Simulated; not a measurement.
# Zn2C2Ge6, a composed functional: a self-consistent calculation at fixed positions

Program: an electronic-structure code (development build), plane waves with its own PAW datasets. The cell is a known structure type with other elements put in, at an estimated volume. It was generated, and needn't be a real material.

## Input

Lengths are in Å, energies in eV and positions fractional. Keys for the starting density, mixing and convergence are left out.

```yaml
crystal:
  lattice:
    - [5.732885, 0.0, 0.0]
    - [-2.866442, 4.964833, 0.0]
    - [-2.866442, 1.654944, 6.170946]
  atoms:
    - { symbol: Zn, position: [0.0, 0.0, 0.0] }
    - { symbol: Zn, position: [0.5, 0.5, 0.5] }
    - { symbol: C, position: [0.25, 0.75, 0.75] }
    - { symbol: C, position: [0.75, 0.25, 0.25] }
    - { symbol: Ge, position: [0.5264, 0.75, 0.75] }
    - { symbol: Ge, position: [0.25, 0.0264, 0.75] }
    - { symbol: Ge, position: [0.9736, 0.4736, 0.75] }
    - { symbol: Ge, position: [0.4736, 0.25, 0.25] }
    - { symbol: Ge, position: [0.75, 0.9736, 0.25] }
    - { symbol: Ge, position: [0.0264, 0.5264, 0.25] }
kpoints:
  mp_grid: { grid: [2, 2, 2], shift: [0, 0, 0] }
magnetization:
  spin_polarized: false
scf:
  occupations: { method: fermi_dirac }
hamiltonian:
  pseudopotentials: { kind: paw }
  xc: { preset: r2scan0, exx: 0.342 }
basis:
  ecutwfc: 500
```

## Result

The hybrid ran on the mesh above. Its free energy and density were then corrected to a 4×4×3 mesh, by adding the change that an r2SCAN run showed between the two meshes.

- Free energy: -32941.1413 eV per cell, -3294.1141 eV per atom (its zero depends on the PAW datasets)
- Valence electrons: 116
- k-points at the start of the run: 4
- Spin: not polarised

Electrons near each atom are the smooth valence density's integral over a sphere (radii in Å: Zn 1.40, C 1.06, Ge 1.40). The spheres may overlap, only waves up to 11 Å⁻¹ are summed, and the values aren't ionic charges.

| Atom | Electrons |
|---|---|
| Zn 1 | 11.43 |
| Zn 2 | 11.43 |
| C 3 | 5.15 |
| C 4 | 5.15 |
| Ge 5 | 13.65 |
| Ge 6 | 13.65 |
| Ge 7 | 13.65 |
| Ge 8 | 13.65 |
| Ge 9 | 13.65 |
| Ge 10 | 13.65 |

Long-wave Fourier components of the smooth valence density, as its integral over the cell times exp(-iG·r), in electrons:

| h k l | d, Å | Re | Im |
|---|---|---|---|
| 0 1 1 | 4.375 | -1.64 | 0.00 |
| 1 -1 0 | 4.375 | -1.63 | 0.00 |
| 1 0 -1 | 4.375 | -1.64 | 0.00 |
| 1 0 1 | 3.385 | 37.3 | 0.00 |
| 0 1 -1 | 3.385 | 37.3 | 0.00 |
| 1 -1 -2 | 3.385 | 37.3 | 0.00 |
| 0 0 2 | 3.086 | -46.8 | 0.00 |
| 1 1 0 | 2.866 | -2.46 | 0.00 |
| 1 -2 -1 | 2.866 | -2.45 | 0.00 |
| 2 -1 -1 | 2.866 | -2.45 | 0.00 |
| 1 1 1 | 2.600 | 40.8 | 0.00 |
| 1 1 -1 | 2.600 | -40.8 | 0.00 |
| 1 -2 0 | 2.600 | 40.8 | 0.00 |
| 1 -2 -2 | 2.600 | -40.8 | 0.00 |

This state isn't known to be the ground state.
